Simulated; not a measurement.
# HoCu4P3, PBE: a self-consistent calculation at fixed positions

Program: an electronic-structure code (development build), plane waves with its own PAW datasets. The cell is a known structure type with other elements put in, at an estimated volume. It was generated, and needn't be a real material.

## Input

Lengths are in Å, energies in eV and positions fractional. Keys for the starting density, mixing and convergence are left out.

```yaml
crystal:
  lattice:
    - [4.027345, 0.0, 0.0]
    - [0.0, 4.027345, 0.0]
    - [0.0, 0.0, 7.383581]
  atoms:
    - { symbol: Ho, position: [0.0, 0.0, 0.5] }
    - { symbol: Cu, position: [0.5, 0.0, 0.17411] }
    - { symbol: Cu, position: [0.0, 0.5, 0.17411] }
    - { symbol: Cu, position: [0.5, 0.0, 0.82589] }
    - { symbol: Cu, position: [0.0, 0.5, 0.82589] }
    - { symbol: P, position: [0.0, 0.0, 0.0] }
    - { symbol: P, position: [0.5, 0.5, 0.3508] }
    - { symbol: P, position: [0.5, 0.5, 0.6492] }
kpoints:
  mp_grid: { grid: [5, 5, 3], shift: [0.0, 0.0, 0.5] }
magnetization:
  spin_polarized: false
scf:
  occupations: { method: fermi_dirac }
  lower_state_search: "off"
hamiltonian:
  pseudopotentials: { kind: paw }
  xc: pbe
basis:
  ecutwfc: 420
```

## Result

- Free energy: -40088.5619 eV per cell, -5011.0702 eV per atom (its zero depends on the PAW datasets)
- Energy extrapolated to zero smearing: -40088.2251 eV per cell
- Valence electrons: 112
- k-points at the start of the run: 12
- Spin: not polarised

Electrons near each atom are the smooth valence density's integral over a sphere (radii in Å: Ho 1.40, Cu 1.40, P 1.39). The spheres may overlap, only waves up to 11 Å⁻¹ are summed, and the values aren't ionic charges.

| Atom | Electrons |
|---|---|
| Ho 1 | 19.03 |
| Cu 2 | 18.70 |
| Cu 3 | 18.70 |
| Cu 4 | 18.70 |
| Cu 5 | 18.70 |
| P 6 | 4.84 |
| P 7 | 4.83 |
| P 8 | 4.83 |

Long-wave Fourier components of the smooth valence density, as its integral over the cell times exp(-iG·r), in electrons:

| h k l | d, Å | Re | Im |
|---|---|---|---|
| 0 0 1 | 7.384 | 13.2 | 0.00 |
| 0 1 0 | 4.027 | 13.2 | 0.00 |
| 1 0 0 | 4.027 | 13.2 | 0.00 |
| 0 0 2 | 3.692 | -20.1 | 0.00 |
| 0 1 1 | 3.536 | -9.81 | 0.00 |
| 0 1 -1 | 3.536 | -9.81 | 0.00 |
| 1 0 1 | 3.536 | -9.81 | 0.00 |
| 1 0 -1 | 3.536 | -9.81 | 0.00 |
| 1 1 0 | 2.848 | -39.1 | 0.00 |
| 1 -1 0 | 2.848 | -39.1 | 0.00 |
| 0 1 2 | 2.721 | 14.9 | 0.00 |
| 0 1 -2 | 2.721 | 14.9 | 0.00 |
| 1 0 2 | 2.721 | 14.9 | 0.00 |
| 1 0 -2 | 2.721 | 14.9 | 0.00 |

This state isn't known to be the ground state.
